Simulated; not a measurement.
# Sn3P4Sr2N2, a composed functional: a self-consistent calculation at fixed positions

Program: an electronic-structure code (development build), plane waves with its own PAW datasets. The cell is a stack of two films. It was generated, and needn't be a real material.

## Input

Lengths are in Å, energies in eV and positions fractional. Keys for the starting density, mixing and convergence are left out.

```yaml
crystal:
  lattice:
    - [3.711783, -0.03138, 0.034698]
    - [0.03138, -3.66087, 0.021915]
    - [0.148653, -0.093888, 16.152661]
  atoms:
    - { symbol: Sn, position: [0.956137, 0.757809, 0.077672] }
    - { symbol: Sn, position: [0.446293, 0.337691, 0.266167] }
    - { symbol: Sn, position: [0.957354, 0.780899, 0.444602] }
    - { symbol: P, position: [0.436838, 0.300473, 0.119384] }
    - { symbol: P, position: [0.93597, 0.791907, 0.283084] }
    - { symbol: P, position: [0.453296, 0.264436, 0.469959] }
    - { symbol: P, position: [0.118208, 0.435415, 0.629193] }
    - { symbol: Sr, position: [0.58528, 0.920733, 0.758922] }
    - { symbol: Sr, position: [0.134658, 0.409141, 0.896146] }
    - { symbol: "N", position: [0.645376, 0.89737, 0.918335] }
    - { symbol: "N", position: [0.119667, 0.416376, 0.738937] }
kpoints:
  mp_grid: { grid: [5, 5, 2], shift: [0.0, 0.0, 0.0] }
magnetization:
  spin_polarized: false
scf:
  occupations: { method: fermi_dirac }
  lower_state_search: "off"
hamiltonian:
  pseudopotentials: { kind: paw }
  xc:
    exchange: { pbe: { weight: 1.0, kappa: 0.895, mu: 0.218 } }
    correlation: pbesol
basis:
  ecutwfc: 420
```

## Result

- Free energy: -29009.8668 eV per cell, -2637.2606 eV per atom (its zero depends on the PAW datasets)
- Energy extrapolated to zero smearing: -29009.7973 eV per cell
- Valence electrons: 92
- k-points at the start of the run: 26
- Spin: not polarised

Electrons near each atom are the smooth valence density's integral over a sphere (radii in Å: Sn 1.40, P 1.39, Sr 1.40, N 1.02). The spheres may overlap, only waves up to 11 Å⁻¹ are summed, and the values aren't ionic charges.

| Atom | Electrons |
|---|---|
| Sn 1 | 12.23 |
| Sn 2 | 12.48 |
| Sn 3 | 12.33 |
| P 4 | 4.71 |
| P 5 | 4.70 |
| P 6 | 4.50 |
| P 7 | 4.54 |
| Sr 8 | 8.19 |
| Sr 9 | 8.21 |
| N 10 | 4.59 |
| N 11 | 4.89 |

Long-wave Fourier components of the smooth valence density, as its integral over the cell times exp(-iG·r), in electrons:

| h k l | d, Å | Re | Im |
|---|---|---|---|
| 0 0 1 | 16.150 | 4.50 | -7.22 |
| 0 0 2 | 8.075 | -3.95 | 7.81 |
| 0 0 3 | 5.383 | -4.65 | -9.99 |
| 0 0 4 | 4.037 | 8.30 | 2.97 |
| 1 0 0 | 3.711 | 7.93 | -1.32 |
| 0 1 0 | 3.660 | -5.21 | 7.26 |
| 1 0 1 | 3.631 | 0.78 | 2.54 |
| 1 0 -1 | 3.602 | -1.39 | -0.78 |
| 0 1 1 | 3.579 | 0.18 | 3.86 |
| 0 1 -1 | 3.561 | -0.71 | -1.42 |
| 1 0 2 | 3.396 | 16.2 | 2.89 |
| 1 0 -2 | 3.349 | 17.6 | 7.29 |
| 0 1 2 | 3.348 | 5.07 | 16.6 |
| 0 1 -2 | 3.319 | 3.97 | 12.9 |

This state isn't known to be the ground state.
